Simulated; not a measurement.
# I2Hg2As2S6, a composed functional: a self-consistent calculation at fixed positions

Program: an electronic-structure code (development build), plane waves with its own PAW datasets. The cell is a known structure type with other elements put in, at an estimated volume. It was generated, and needn't be a real material.

## Input

Lengths are in Å, energies in eV and positions fractional. Keys for the starting density, mixing and convergence are left out.

```yaml
crystal:
  lattice:
    - [-8.08607, 0.0, 0.0]
    - [-1.476795, -5.900886, 3.14404]
    - [-1.476795, 5.900886, 3.14404]
  atoms:
    - { symbol: I, position: [0.75, 0.9779, 0.0221] }
    - { symbol: I, position: [0.25, 0.0221, 0.9779] }
    - { symbol: Hg, position: [0.2109, 0.7083, 0.3415] }
    - { symbol: Hg, position: [0.7109, 0.3415, 0.7083] }
    - { symbol: As, position: [0.7126, 0.6672, 0.3718] }
    - { symbol: As, position: [0.2126, 0.3718, 0.6672] }
    - { symbol: S, position: [0.5786, 0.4229, 0.4407] }
    - { symbol: S, position: [0.0786, 0.4407, 0.4229] }
    - { symbol: S, position: [0.0172, 0.1856, 0.7538] }
    - { symbol: S, position: [0.5172, 0.7538, 0.1856] }
    - { symbol: S, position: [0.5631, 0.0225, 0.7669] }
    - { symbol: S, position: [0.0631, 0.7669, 0.0225] }
kpoints:
  mp_grid: { grid: [3, 3, 3], shift: [0.5, 0.5, 0.5] }
magnetization:
  spin_polarized: false
scf:
  occupations: { method: fermi_dirac }
  lower_state_search: "off"
hamiltonian:
  pseudopotentials: { kind: paw }
  xc: { exchange: r2scan, correlation: pbe }
total_charge: -2
basis:
  ecutwfc: 500
```

## Result

- Free energy: -57849.5841 eV per cell, -4820.7987 eV per atom (its zero depends on the PAW datasets)
- Energy extrapolated to zero smearing: -57849.4993 eV per cell
- Valence electrons: 142
- k-points at the start of the run: 10
- Spin: not polarised

Electrons near each atom are the smooth valence density's integral over a sphere (radii in Å: I 1.40, Hg 1.40, As 1.40, S 1.32). The spheres may overlap, only waves up to 11 Å⁻¹ are summed, and the values aren't ionic charges.

| Atom | Electrons |
|---|---|
| I 1 | 15.19 |
| I 2 | 15.19 |
| Hg 3 | 18.54 |
| Hg 4 | 18.54 |
| As 5 | 13.98 |
| As 6 | 13.98 |
| S 7 | 5.39 |
| S 8 | 5.39 |
| S 9 | 5.31 |
| S 10 | 5.31 |
| S 11 | 5.37 |
| S 12 | 5.37 |

Long-wave Fourier components of the smooth valence density, as its integral over the cell times exp(-iG·r), in electrons:

| h k l | d, Å | Re | Im |
|---|---|---|---|
| 0 1 -1 | 5.901 | -2.21 | 0.00 |
| 0 0 1 | 5.550 | -2.38 | 4.61 |
| 0 1 0 | 5.550 | -2.38 | 4.61 |
| 1 0 1 | 5.533 | -5.59 | 1.75 |
| 1 1 0 | 5.533 | 5.59 | -1.75 |
| 1 1 -1 | 4.594 | -5.15 | 3.02 |
| 1 -1 1 | 4.594 | 5.15 | -3.02 |
| 1 0 -1 | 3.790 | 7.15 | 0.27 |
| 1 -1 0 | 3.790 | -7.15 | -0.27 |
| 2 0 1 | 3.775 | 0.51 | 11.6 |
| 2 1 0 | 3.775 | 0.51 | 11.6 |
| 2 0 0 | 3.659 | -53.2 | -35.5 |
| 0 1 -2 | 3.335 | 52.5 | 12.3 |
| 0 2 -1 | 3.335 | 52.5 | -12.3 |

This state isn't known to be the ground state.
